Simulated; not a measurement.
# La2Ge2Mg2, r2SCAN: a self-consistent calculation at fixed positions

Program: an electronic-structure code (development build), plane waves with its own PAW datasets. The cell is a known structure type with other elements put in, at an estimated volume, with no exact symmetry. It was generated, and needn't be a real material.

## Input

Lengths are in Å, energies in eV and positions fractional. Keys for the starting density, mixing and convergence are left out.

```yaml
crystal:
  lattice:
    - [4.56671386, 0.00559459, 0.00254754]
    - [0.00559459, 4.43342681, -0.01355589]
    - [0.00420393, -0.02237236, 7.28838873]
  atoms:
    - { symbol: La, position: [0.751335, 0.244228, 0.497142] }
    - { symbol: La, position: [0.252939, 0.767044, 0.484776] }
    - { symbol: Ge, position: [0.232284, 0.267706, 0.760928] }
    - { symbol: Ge, position: [0.775831, 0.733506, 0.240866] }
    - { symbol: Mg, position: [0.295355, 0.265787, 0.183062] }
    - { symbol: Mg, position: [0.773941, 0.757431, 0.859558] }
kpoints:
  mp_grid: { grid: [4, 4, 3], shift: [0.5, 0.0, 0.0] }
magnetization:
  spin_polarized: false
scf:
  occupations: { method: cold, width: 0.2059 }
  lower_state_search: "off"
hamiltonian:
  pseudopotentials: { kind: paw }
  xc: r2scan
basis:
  ecutwfc: 500
```

## Result

- Free energy: -24988.3462 eV per cell, -4164.7244 eV per atom (its zero depends on the PAW datasets)
- Energy extrapolated to zero smearing: -24988.3474 eV per cell
- Valence electrons: 70
- k-points at the start of the run: 24
- Spin: not polarised

Electrons near each atom are the smooth valence density's integral over a sphere (radii in Å: La 1.40, Ge 1.40, Mg 1.40). The spheres may overlap, only waves up to 11 Å⁻¹ are summed, and the values aren't ionic charges.

| Atom | Electrons |
|---|---|
| La 1 | 8.50 |
| La 2 | 8.52 |
| Ge 3 | 12.96 |
| Ge 4 | 13.12 |
| Mg 5 | 8.86 |
| Mg 6 | 8.73 |

Long-wave Fourier components of the smooth valence density, as its integral over the cell times exp(-iG·r), in electrons:

| h k l | d, Å | Re | Im |
|---|---|---|---|
| 0 0 1 | 7.288 | -6.82 | -2.35 |
| 1 0 0 | 4.567 | 2.07 | 0.13 |
| 0 1 0 | 4.433 | -1.98 | -0.02 |
| 1 0 1 | 3.872 | 8.73 | 4.11 |
| 1 0 -1 | 3.868 | -8.53 | -0.65 |
| 0 1 -1 | 3.798 | -10.2 | 0.90 |
| 0 1 1 | 3.777 | 8.09 | 2.58 |
| 0 0 2 | 3.644 | -17.5 | 3.33 |
| 1 1 0 | 3.185 | -25.2 | 4.30 |
| 1 -1 0 | 3.177 | 25.1 | -2.71 |
| 1 1 -1 | 2.922 | -17.4 | 2.08 |
| 1 -1 1 | 2.918 | 10.5 | -1.23 |
| 1 1 1 | 2.915 | -13.7 | 2.54 |
| 1 -1 -1 | 2.907 | 20.9 | -0.37 |

This state isn't known to be the ground state.
